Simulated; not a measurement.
# Zr4Sb4S4, RPBE with spin-orbit coupling: a self-consistent calculation at fixed positions

Program: an electronic-structure code (development build), plane waves with its own PAW datasets. The cell is a known structure type with other elements put in, at an estimated volume. It was generated, and needn't be a real material.

## Input

Lengths are in Å, energies in eV and positions fractional. Keys for the starting density, mixing and convergence are left out.

```yaml
crystal:
  lattice:
    - [4.407944, 0.0, 0.0]
    - [-2.203967, 3.817394, 0.0]
    - [0.0, 0.0, 15.891805]
  atoms:
    - { symbol: Zr, position: [0.0, 0.0, 0.0] }
    - { symbol: Zr, position: [0.0, 0.0, 0.5] }
    - { symbol: Sb, position: [0.33333, 0.66667, 0.11244] }
    - { symbol: Sb, position: [0.66667, 0.33333, 0.61244] }
    - { symbol: Sb, position: [0.33333, 0.66667, 0.38756] }
    - { symbol: Sb, position: [0.66667, 0.33333, 0.88756] }
    - { symbol: S, position: [0.66667, 0.33333, 0.15846] }
    - { symbol: S, position: [0.33333, 0.66667, 0.65846] }
    - { symbol: S, position: [0.66667, 0.33333, 0.34154] }
    - { symbol: S, position: [0.33333, 0.66667, 0.84154] }
    - { symbol: Zr, position: [0.0, 0.0, 0.25] }
    - { symbol: Zr, position: [0.0, 0.0, 0.75] }
kpoints:
  mp_grid: { grid: [5, 5, 2], shift: [0.0, 0.0, 0.0] }
magnetization:
  noncollinear: true
  spin_orbit: true
scf:
  occupations: { method: fermi_dirac }
hamiltonian:
  pseudopotentials: { kind: paw_fr }
  xc: rpbe
basis:
  ecutwfc: 420
```

## Result

- Free energy: -46368.8002 eV per cell, -3864.0667 eV per atom (its zero depends on the PAW datasets)
- Energy extrapolated to zero smearing: -46368.6178 eV per cell
- Valence electrons: 132
- k-points at the start of the run: 10
- Spin: spinor wavefunctions, with every site's spin moment under 0.01 μB

Electrons near each atom are the smooth valence density's integral over a sphere (radii in Å: Zr 1.40, Sb 1.40, S 1.32). The spheres may overlap, only waves up to 11 Å⁻¹ are summed, and the values aren't ionic charges.

| Atom | Electrons |
|---|---|
| Zr 1 | 9.84 |
| Zr 2 | 9.84 |
| Sb 3 | 13.19 |
| Sb 4 | 13.19 |
| Sb 5 | 13.19 |
| Sb 6 | 13.19 |
| S 7 | 5.38 |
| S 8 | 5.38 |
| S 9 | 5.38 |
| S 10 | 5.38 |
| Zr 11 | 9.81 |
| Zr 12 | 9.81 |

Long-wave Fourier components of the smooth valence density, as its integral over the cell times exp(-iG·r), in electrons:

| h k l | d, Å | Re | Im |
|---|---|---|---|
| 0 0 2 | 7.946 | -0.09 | 0.00 |
| 0 0 4 | 3.973 | -20.4 | 0.00 |
| 1 0 0 | 3.817 | 1.44 | 0.00 |
| 1 -1 0 | 3.817 | 1.44 | 0.00 |
| 0 1 0 | 3.817 | 1.44 | 0.00 |
| 1 0 1 | 3.712 | -13.1 | 0.00 |
| 1 0 -1 | 3.712 | 13.1 | 0.00 |
| 1 -1 1 | 3.712 | 13.1 | 0.00 |
| 1 -1 -1 | 3.712 | -13.1 | 0.00 |
| 0 1 1 | 3.712 | 13.1 | 0.00 |
| 0 1 -1 | 3.712 | -13.1 | 0.00 |
| 1 -1 2 | 3.441 | -0.48 | 0.00 |
| 1 -1 -2 | 3.441 | -0.48 | 0.00 |
| 0 1 2 | 3.441 | -0.48 | 0.00 |

This state isn't known to be the ground state.
